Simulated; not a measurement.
# Co3Gd, PBE +U with spin-orbit coupling: a self-consistent calculation at fixed positions

Program: an electronic-structure code (development build), plane waves with its own PAW datasets. The cell is a known structure type with other elements put in, at an estimated volume. It was generated, and needn't be a real material.

## Input

Lengths are in Å, energies in eV and positions fractional. Keys for the starting density, mixing and convergence are left out.

```yaml
crystal:
  lattice:
    - [3.924377, 0.0, 0.0]
    - [0.0, 3.924377, 0.0]
    - [0.0, 0.0, 3.924377]
  atoms:
    - { symbol: Co, position: [0.0, 0.5, 0.5] }
    - { symbol: Co, position: [0.5, 0.0, 0.5] }
    - { symbol: Co, position: [0.5, 0.5, 0.0] }
    - { symbol: Gd, position: [0.0, 0.0, 0.0] }
kpoints:
  mp_grid: { grid: [5, 5, 5], shift: [0.5, 0.5, 0.5] }
magnetization:
  noncollinear: true
  spin_orbit: true
scf:
  occupations: { method: fermi_dirac, width: 0.0178 }
hamiltonian:
  pseudopotentials: { kind: paw_fr }
  xc: pbe
  hubbard:
    projectors: all-electron-ortho-atomic
    sites: [{ species: Gd, l: f, u: 3.8, j: 0.57 }]
basis:
  ecutwfc: 420
```

## Result

- Free energy: -24714.5774 eV per cell, -6178.6443 eV per atom (its zero depends on the PAW datasets)
- Energy extrapolated to zero smearing: -24714.5720 eV per cell
- Valence electrons: 69
- k-points at the start of the run: 63 (the crystal's symmetry wasn't imposed)
- Spin: spinor wavefunctions, with every site's spin moment under 0.01 μB

Electrons near each atom are the smooth valence density's integral over a sphere (radii in Å: Co 1.39, Gd 1.40). The spheres may overlap, only waves up to 11 Å⁻¹ are summed, and the values aren't ionic charges.

| Atom | Electrons |
|---|---|
| Co 1 | 16.53 |
| Co 2 | 16.53 |
| Co 3 | 16.53 |
| Gd 4 | 16.06 |

Eigenvalues of the Hubbard occupation matrices (spin and orbital together):

- Gd 4 4f: 0.02 0.02 0.03 0.03 0.03 0.03 0.51 0.51 1.00 1.00 1.00 1.00 1.00 1.00

Long-wave Fourier components of the smooth valence density, as its integral over the cell times exp(-iG·r), in electrons:

| h k l | d, Å | Re | Im |
|---|---|---|---|
| 0 0 1 | 3.924 | -1.38 | 0.00 |
| 0 1 0 | 3.924 | -1.38 | 0.00 |
| 1 0 0 | 3.924 | -1.38 | 0.00 |
| 0 1 1 | 2.775 | -2.36 | 0.00 |
| 0 1 -1 | 2.775 | -2.35 | 0.00 |
| 1 0 1 | 2.775 | -2.35 | 0.00 |
| 1 0 -1 | 2.775 | -2.36 | 0.00 |
| 1 1 0 | 2.775 | -2.36 | 0.00 |
| 1 -1 0 | 2.775 | -2.35 | 0.00 |
| 1 1 1 | 2.266 | 39.4 | 0.00 |
| 1 1 -1 | 2.266 | 39.4 | 0.00 |
| 1 -1 1 | 2.266 | 39.4 | 0.00 |
| 1 -1 -1 | 2.266 | 39.4 | 0.00 |
| 0 0 2 | 1.962 | 34.5 | 0.00 |

A later search on this cell and these settings reached a lower state, so the state above isn't the ground state.
